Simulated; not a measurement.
# Ni6As6, r2SCAN with spin-orbit coupling: a self-consistent calculation at fixed positions

Program: an electronic-structure code (development build), plane waves with its own PAW datasets. The cell matches entry 9010003 of the Crystallography Open Database, at 1.015 times its volume per atom.

## Input

Lengths are in Å, energies in eV and positions fractional. Keys for the starting density, mixing and convergence are left out.

```yaml
crystal:
  lattice:
    - [5.455016, 3.149467, 0.0]
    - [5.455016, -3.149467, 0.0]
    - [0.0, 0.0, -5.058682]
  atoms:
    - { symbol: Ni, position: [0.0029, 0.9971, 0.0011] }
    - { symbol: Ni, position: [0.9971, 0.0029, 0.5011] }
    - { symbol: Ni, position: [0.3263, 0.3403, 0.9994] }
    - { symbol: Ni, position: [0.6737, 0.6597, 0.4994] }
    - { symbol: Ni, position: [0.6597, 0.6737, 0.9994] }
    - { symbol: Ni, position: [0.3403, 0.3263, 0.4994] }
    - { symbol: As, position: [0.3333, 0.6667, 0.2581] }
    - { symbol: As, position: [0.6667, 0.3333, 0.7581] }
    - { symbol: As, position: [0.6666, 0.0, 0.2459] }
    - { symbol: As, position: [0.3334, 0.0, 0.7459] }
    - { symbol: As, position: [0.0, 0.3334, 0.2459] }
    - { symbol: As, position: [0.0, 0.6666, 0.7459] }
kpoints:
  mp_grid: { grid: [4, 4, 4], shift: [0.0, 0.0, 0.5] }
magnetization:
  noncollinear: true
  spin_orbit: true
scf:
  occupations: { method: fermi_dirac }
hamiltonian:
  pseudopotentials: { kind: paw_fr }
  xc: r2scan
basis:
  ecutwfc: 500
```

## Result

- Free energy: -64235.6144 eV per cell, -5352.9679 eV per atom (its zero depends on the PAW datasets)
- Energy extrapolated to zero smearing: -64235.5205 eV per cell
- Valence electrons: 198
- k-points at the start of the run: 14
- Spin: spinor wavefunctions, with every site's spin moment under 0.01 μB

Electrons near each atom are the smooth valence density's integral over a sphere (radii in Å: Ni 1.38, As 1.40). The spheres may overlap, only waves up to 11 Å⁻¹ are summed, and the values aren't ionic charges.

| Atom | Electrons |
|---|---|
| Ni 1 | 18.00 |
| Ni 2 | 18.00 |
| Ni 3 | 18.00 |
| Ni 4 | 18.00 |
| Ni 5 | 18.00 |
| Ni 6 | 18.00 |
| As 7 | 14.25 |
| As 8 | 14.25 |
| As 9 | 14.25 |
| As 10 | 14.25 |
| As 11 | 14.25 |
| As 12 | 14.25 |

Long-wave Fourier components of the smooth valence density, as the integral over the cell of the density times exp(-iG·r), in electrons:

| h k l | d, Å | Re | Im |
|---|---|---|---|
| 0 1 0 | 5.455 | 0.03 | 0.00 |
| 1 0 0 | 5.455 | 0.03 | 0.00 |
| 1 1 0 | 5.455 | -0.04 | 0.00 |
| 0 1 1 | 3.709 | -0.01 | 0.35 |
| 0 1 -1 | 3.709 | 0.01 | 0.35 |
| 1 0 1 | 3.709 | 0.01 | -0.35 |
| 1 0 -1 | 3.709 | -0.01 | -0.35 |
| 1 -1 0 | 3.150 | 52.4 | 0.00 |
| 1 2 0 | 3.150 | 52.6 | 0.00 |
| 2 1 0 | 3.150 | 52.6 | 0.00 |
| 0 2 0 | 2.728 | 0.07 | 0.00 |
| 2 0 0 | 2.728 | 0.07 | 0.00 |
| 2 2 0 | 2.728 | 0.07 | 0.00 |
| 1 -1 1 | 2.674 | 47.9 | 3.62 |

This state isn't known to be the ground state.
